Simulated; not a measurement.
# Pt4Hg2Se6, PBE: a self-consistent calculation at fixed positions

Program: an electronic-structure code (development build), plane waves with its own PAW datasets. The cell is strained, with displaced atoms. It was generated, and needn't be a real material.

## Input

Lengths are in Å, energies in eV and positions fractional. Keys for the starting density, mixing and convergence are left out.

```yaml
crystal:
  lattice:
    - [7.469303, 0.046539, -0.065069]
    - [0.046539, 7.642871, 0.289754]
    - [-0.046896, 0.208826, 5.367847]
  atoms:
    - { symbol: Pt, position: [0.013551, 0.010889, 0.996809] }
    - { symbol: Pt, position: [0.499859, 0.00846, 0.991294] }
    - { symbol: Pt, position: [0.00847, 0.506054, 0.975497] }
    - { symbol: Pt, position: [0.51408, 0.498912, 0.000513] }
    - { symbol: Hg, position: [0.331054, 0.652171, 0.338367] }
    - { symbol: Hg, position: [0.682805, 0.321091, 0.680276] }
    - { symbol: Se, position: [0.816411, 0.176124, 0.267281] }
    - { symbol: Se, position: [0.805543, 0.634604, 0.243582] }
    - { symbol: Se, position: [0.366442, 0.195973, 0.253003] }
    - { symbol: Se, position: [0.184731, 0.820497, 0.744015] }
    - { symbol: Se, position: [0.671427, 0.838061, 0.75119] }
    - { symbol: Se, position: [0.157187, 0.359105, 0.741127] }
kpoints:
  mp_grid: { grid: [3, 3, 4], shift: [0.5, 0.0, 0.5] }
magnetization:
  spin_polarized: false
scf:
  occupations: { method: fermi_dirac }
  lower_state_search: "off"
hamiltonian:
  pseudopotentials: { kind: paw }
  xc: pbe
basis:
  ecutwfc: 420
```

## Result

- Free energy: -110528.2866 eV per cell, -9210.6906 eV per atom (its zero depends on the PAW datasets)
- Energy extrapolated to zero smearing: -110528.1250 eV per cell
- Valence electrons: 208
- k-points at the start of the run: 18
- Spin: not polarised

Electrons near each atom are the smooth valence density's integral over a sphere (radii in Å: Pt 1.40, Hg 1.40, Se 1.40). The spheres may overlap, only waves up to 11 Å⁻¹ are summed, and the values aren't ionic charges.

| Atom | Electrons |
|---|---|
| Pt 1 | 16.74 |
| Pt 2 | 16.97 |
| Pt 3 | 17.21 |
| Pt 4 | 16.73 |
| Hg 5 | 18.49 |
| Hg 6 | 18.50 |
| Se 7 | 14.79 |
| Se 8 | 14.88 |
| Se 9 | 14.90 |
| Se 10 | 14.81 |
| Se 11 | 14.89 |
| Se 12 | 15.29 |

Long-wave Fourier components of the smooth valence density, as the integral over the cell of the density times exp(-iG·r), in electrons:

| h k l | d, Å | Re | Im |
|---|---|---|---|
| 0 1 0 | 7.625 | -12.1 | -4.67 |
| 1 0 0 | 7.468 | -8.25 | 3.44 |
| 1 1 0 | 5.371 | 8.06 | 2.64 |
| 0 0 1 | 5.355 | 41.9 | 4.39 |
| 1 -1 0 | 5.300 | -11.8 | 1.19 |
| 0 1 1 | 4.550 | 3.96 | 3.30 |
| 1 0 -1 | 4.390 | 4.54 | -6.62 |
| 1 0 1 | 4.315 | 6.86 | 8.50 |
| 0 1 -1 | 4.232 | 10.0 | -3.09 |
| 1 -1 -1 | 3.899 | 12.4 | 2.31 |
| 1 1 1 | 3.873 | -14.8 | -5.52 |
| 0 2 0 | 3.813 | 3.42 | -3.55 |
| 2 0 0 | 3.734 | -5.13 | -5.55 |
| 1 1 -1 | 3.717 | -15.7 | 0.99 |

This state isn't known to be the ground state.
